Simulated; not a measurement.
# Gd4F12, PBE: a self-consistent calculation at fixed positions

Program: an electronic-structure code (development build), plane waves with its own PAW datasets. The cell is a known structure type with other elements put in, then strained and with its atoms displaced. It was generated, and needn't be a real material.

## Input

Lengths are in Å, energies in eV and positions fractional. Keys for the starting density, mixing and convergence are left out.

```yaml
crystal:
  lattice:
    - [6.361118, -0.024671, 0.01972]
    - [-0.02659, 6.867371, 0.008257]
    - [0.013595, 0.005281, 4.395364]
  atoms:
    - { symbol: Gd, position: [0.370113, 0.250158, 0.063481] }
    - { symbol: Gd, position: [0.128835, 0.736844, 0.553368] }
    - { symbol: Gd, position: [0.860892, 0.24854, 0.447549] }
    - { symbol: Gd, position: [0.641623, 0.750082, 0.938341] }
    - { symbol: F, position: [0.523228, 0.249718, 0.578367] }
    - { symbol: F, position: [0.976976, 0.746402, 0.093744] }
    - { symbol: F, position: [0.021146, 0.241802, 0.901529] }
    - { symbol: F, position: [0.479338, 0.747185, 0.399908] }
    - { symbol: F, position: [0.174496, 0.065641, 0.37894] }
    - { symbol: F, position: [0.332291, 0.923963, 0.871946] }
    - { symbol: F, position: [0.660668, 0.435021, 0.150303] }
    - { symbol: F, position: [0.834802, 0.561082, 0.623011] }
    - { symbol: F, position: [0.833246, 0.934055, 0.607393] }
    - { symbol: F, position: [0.652307, 0.065931, 0.123587] }
    - { symbol: F, position: [0.339592, 0.55123, 0.877077] }
    - { symbol: F, position: [0.160794, 0.441357, 0.378429] }
kpoints:
  mp_grid: { grid: [3, 3, 4], shift: [0.5, 0.0, 0.5] }
magnetization:
  spin_polarized: false
scf:
  occupations: { method: fermi_dirac }
  lower_state_search: "off"
hamiltonian:
  pseudopotentials: { kind: paw }
  xc: pbe
basis:
  ecutwfc: 420
```

## Result

- Free energy: -47027.8397 eV per cell, -2939.2400 eV per atom (its zero depends on the PAW datasets)
- Energy extrapolated to zero smearing: -47026.2637 eV per cell
- Valence electrons: 156
- k-points at the start of the run: 18
- Spin: not polarised

Electrons near each atom are the smooth valence density's integral over a sphere (radii in Å: Gd 1.40, F 0.96). The spheres may overlap, only waves up to 11 Å⁻¹ are summed, and the values aren't ionic charges.

| Atom | Electrons |
|---|---|
| Gd 1 | 15.84 |
| Gd 2 | 15.84 |
| Gd 3 | 15.85 |
| Gd 4 | 15.81 |
| F 5 | 6.75 |
| F 6 | 6.75 |
| F 7 | 6.73 |
| F 8 | 6.73 |
| F 9 | 6.75 |
| F 10 | 6.74 |
| F 11 | 6.77 |
| F 12 | 6.78 |
| F 13 | 6.76 |
| F 14 | 6.77 |
| F 15 | 6.76 |
| F 16 | 6.77 |

Long-wave Fourier components of the smooth valence density, as the integral over the cell of the density times exp(-iG·r), in electrons:

| h k l | d, Å | Re | Im |
|---|---|---|---|
| 0 1 0 | 6.867 | -1.66 | -0.10 |
| 1 0 0 | 6.361 | -0.71 | 1.14 |
| 1 -1 0 | 4.685 | -0.57 | -1.08 |
| 1 1 0 | 4.649 | -1.04 | 2.42 |
| 0 0 1 | 4.395 | -2.34 | -1.60 |
| 0 1 1 | 3.706 | -16.2 | 0.70 |
| 0 1 -1 | 3.698 | 18.3 | 0.55 |
| 1 0 1 | 3.627 | -27.5 | 0.98 |
| 1 0 -1 | 3.606 | -27.0 | -2.96 |
| 0 2 0 | 3.434 | -37.0 | -2.07 |
| 1 -1 1 | 3.210 | 21.1 | 0.49 |
| 1 1 1 | 3.204 | -20.9 | -0.82 |
| 1 -1 -1 | 3.201 | 25.6 | -0.35 |
| 1 1 -1 | 3.184 | -23.2 | -0.25 |

This state isn't known to be the ground state. Spin polarisation was switched off, and a magnetic state may lie much lower.
